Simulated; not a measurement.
# Sn4Ce2Li2Zr6In2, PBE: a self-consistent calculation at fixed positions

Program: an electronic-structure code (development build), plane waves with its own PAW datasets. The cell is a stack of two films. It was generated, and needn't be a real material.

## Input

Lengths are in Å, energies in eV and positions fractional. Keys for the starting density, mixing and convergence are left out.

```yaml
crystal:
  lattice:
    - [4.559672, 0.001695, -0.00467]
    - [-0.00171, -4.613358, 0.004315]
    - [-0.019382, -0.01775, 19.117514]
  atoms:
    - { symbol: Sn, position: [0.985734, 0.022995, 0.462462] }
    - { symbol: Sn, position: [0.975795, 0.554861, 0.381109] }
    - { symbol: Ce, position: [0.502733, 0.029366, 0.327989] }
    - { symbol: Ce, position: [0.014755, 0.524368, 0.028744] }
    - { symbol: Sn, position: [0.992711, 0.054137, 0.173852] }
    - { symbol: Sn, position: [0.495709, 0.522763, 0.180371] }
    - { symbol: Li, position: [0.489945, 0.028447, 0.113351] }
    - { symbol: Li, position: [0.033564, 0.508119, 0.245421] }
    - { symbol: Zr, position: [0.058135, 0.532394, 0.564024] }
    - { symbol: Zr, position: [0.055065, 0.533679, 0.81283] }
    - { symbol: Zr, position: [0.522958, 0.498528, 0.68746] }
    - { symbol: Zr, position: [0.535178, 0.537709, 0.919961] }
    - { symbol: Zr, position: [0.566135, 0.995688, 0.562302] }
    - { symbol: Zr, position: [0.507135, 0.004205, 0.80109] }
    - { symbol: In, position: [0.027411, 0.007967, 0.682871] }
    - { symbol: In, position: [0.048573, 0.005993, 0.925767] }
kpoints:
  mp_grid: { grid: [4, 4, 1], shift: [0.5, 0.0, 0.0] }
magnetization:
  spin_polarized: false
scf:
  occupations: { method: fermi_dirac }
  lower_state_search: "off"
hamiltonian:
  pseudopotentials: { kind: paw }
  xc: pbe
basis:
  ecutwfc: 420
```

## Result

- Free energy: -73957.8807 eV per cell, -4622.3675 eV per atom (its zero depends on the PAW datasets)
- Energy extrapolated to zero smearing: -73957.4567 eV per cell
- Valence electrons: 184
- k-points at the start of the run: 8
- Spin: not polarised

Electrons near each atom are the smooth valence density's integral over a sphere (radii in Å: Sn 1.40, Ce 1.40, Li 1.40, Zr 1.40, In 1.40). The spheres may overlap, only waves up to 11 Å⁻¹ are summed, and the values aren't ionic charges.

| Atom | Electrons |
|---|---|
| Sn 1 | 12.53 |
| Sn 2 | 12.36 |
| Ce 3 | 9.26 |
| Ce 4 | 9.39 |
| Sn 5 | 12.32 |
| Sn 6 | 12.31 |
| Li 7 | 2.96 |
| Li 8 | 3.10 |
| Zr 9 | 9.97 |
| Zr 10 | 10.01 |
| Zr 11 | 9.94 |
| Zr 12 | 10.08 |
| Zr 13 | 10.01 |
| Zr 14 | 10.01 |
| In 15 | 11.56 |
| In 16 | 11.65 |

Long-wave Fourier components of the smooth valence density, as its integral over the cell times exp(-iG·r), in electrons:

| h k l | d, Å | Re | Im |
|---|---|---|---|
| 0 0 1 | 19.117 | -4.47 | 10.5 |
| 0 0 2 | 9.559 | -5.48 | 1.38 |
| 0 0 3 | 6.372 | -12.0 | 6.90 |
| 0 0 4 | 4.779 | -12.9 | 20.8 |
| 0 1 0 | 4.613 | 3.36 | 4.22 |
| 1 0 0 | 4.560 | 23.6 | -2.18 |
| 0 1 1 | 4.487 | -15.1 | 2.58 |
| 0 1 -1 | 4.483 | -8.36 | -3.01 |
| 1 0 -1 | 4.437 | -11.6 | -1.11 |
| 1 0 1 | 4.433 | -3.70 | -9.12 |
| 0 1 2 | 4.158 | -3.14 | 2.63 |
| 0 1 -2 | 4.152 | 6.72 | 3.24 |
| 1 0 -2 | 4.119 | 19.9 | -5.57 |
| 1 0 2 | 4.112 | 20.1 | 9.86 |

This state isn't known to be the ground state.
